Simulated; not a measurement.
# C4O8Rb4, RPBE: a self-consistent calculation at fixed positions

Program: an electronic-structure code (development build), plane waves with its own PAW datasets. The cell is disordered. It was generated, and needn't be a real material.

## Input

Lengths are in Å, energies in eV and positions fractional. Keys for the starting density, mixing and convergence are left out.

```yaml
crystal:
  lattice:
    - [6.167035, -0.234853, 0.470563]
    - [0.164632, 7.746765, 3.939305]
    - [0.499174, -1.135358, 5.060859]
  atoms:
    - { symbol: C, position: [0.569393, 0.755385, 0.145494] }
    - { symbol: C, position: [0.609975, 0.590079, 0.451379] }
    - { symbol: C, position: [0.626939, 0.645621, 0.857901] }
    - { symbol: C, position: [0.644068, 0.404995, 0.315329] }
    - { symbol: O, position: [0.947597, 0.597888, 0.877504] }
    - { symbol: O, position: [0.449649, 0.556312, 0.184488] }
    - { symbol: O, position: [0.172785, 0.785055, 0.789562] }
    - { symbol: O, position: [0.299315, 0.542045, 0.675847] }
    - { symbol: O, position: [0.902755, 0.296492, 0.328002] }
    - { symbol: O, position: [0.794102, 0.506521, 0.693544] }
    - { symbol: O, position: [0.833392, 0.783974, 0.908009] }
    - { symbol: O, position: [0.314503, 0.32717, 0.460115] }
    - { symbol: Rb, position: [0.48007, 0.274596, 0.944191] }
    - { symbol: Rb, position: [0.012002, 0.087304, 0.773783] }
    - { symbol: Rb, position: [0.066125, 0.735334, 0.331141] }
    - { symbol: Rb, position: [0.555405, 0.941813, 0.518424] }
kpoints:
  mp_grid: { grid: [3, 2, 4], shift: [0.5, 0.0, 0.0] }
magnetization:
  spin_polarized: false
scf:
  occupations: { method: fermi_dirac }
  lower_state_search: "off"
hamiltonian:
  pseudopotentials: { kind: paw }
  xc: rpbe
basis:
  ecutwfc: 420
```

## Result

- Free energy: -18622.4500 eV per cell, -1163.9031 eV per atom (its zero depends on the PAW datasets)
- Energy extrapolated to zero smearing: -18622.2983 eV per cell
- Valence electrons: 100
- k-points at the start of the run: 14
- Spin: not polarised

Electrons near each atom are the smooth valence density's integral over a sphere (radii in Å: C 1.06, O 0.95, Rb 1.40). The spheres may overlap, only waves up to 11 Å⁻¹ are summed, and the values aren't ionic charges.

| Atom | Electrons |
|---|---|
| C 1 | 3.35 |
| C 2 | 3.29 |
| C 3 | 3.28 |
| C 4 | 3.18 |
| O 5 | 5.29 |
| O 6 | 5.43 |
| O 7 | 5.39 |
| O 8 | 5.26 |
| O 9 | 5.35 |
| O 10 | 5.42 |
| O 11 | 5.44 |
| O 12 | 5.33 |
| Rb 13 | 7.52 |
| Rb 14 | 7.50 |
| Rb 15 | 7.55 |
| Rb 16 | 7.51 |

Long-wave Fourier components of the smooth valence density, as the integral over the cell of the density times exp(-iG·r), in electrons:

| h k l | d, Å | Re | Im |
|---|---|---|---|
| 0 1 0 | 8.418 | -19.7 | 13.0 |
| 1 0 0 | 6.089 | -2.58 | 4.51 |
| 1 -1 0 | 4.995 | 9.06 | -6.94 |
| 0 0 1 | 4.967 | -3.43 | 10.6 |
| 1 1 0 | 4.875 | 4.21 | 3.77 |
| 0 1 1 | 4.836 | -5.33 | 9.40 |
| 1 0 1 | 4.237 | 3.88 | 13.9 |
| 0 2 0 | 4.209 | -7.78 | -2.22 |
| 1 1 1 | 4.119 | -1.19 | 0.04 |
| 0 1 -1 | 3.877 | 6.44 | 3.33 |
| 0 2 1 | 3.696 | -0.65 | 1.29 |
| 1 0 -1 | 3.551 | 1.44 | -4.26 |
| 1 -1 -1 | 3.524 | -0.10 | -10.1 |
| 1 -1 1 | 3.520 | 12.7 | -6.20 |

This state isn't known to be the ground state.
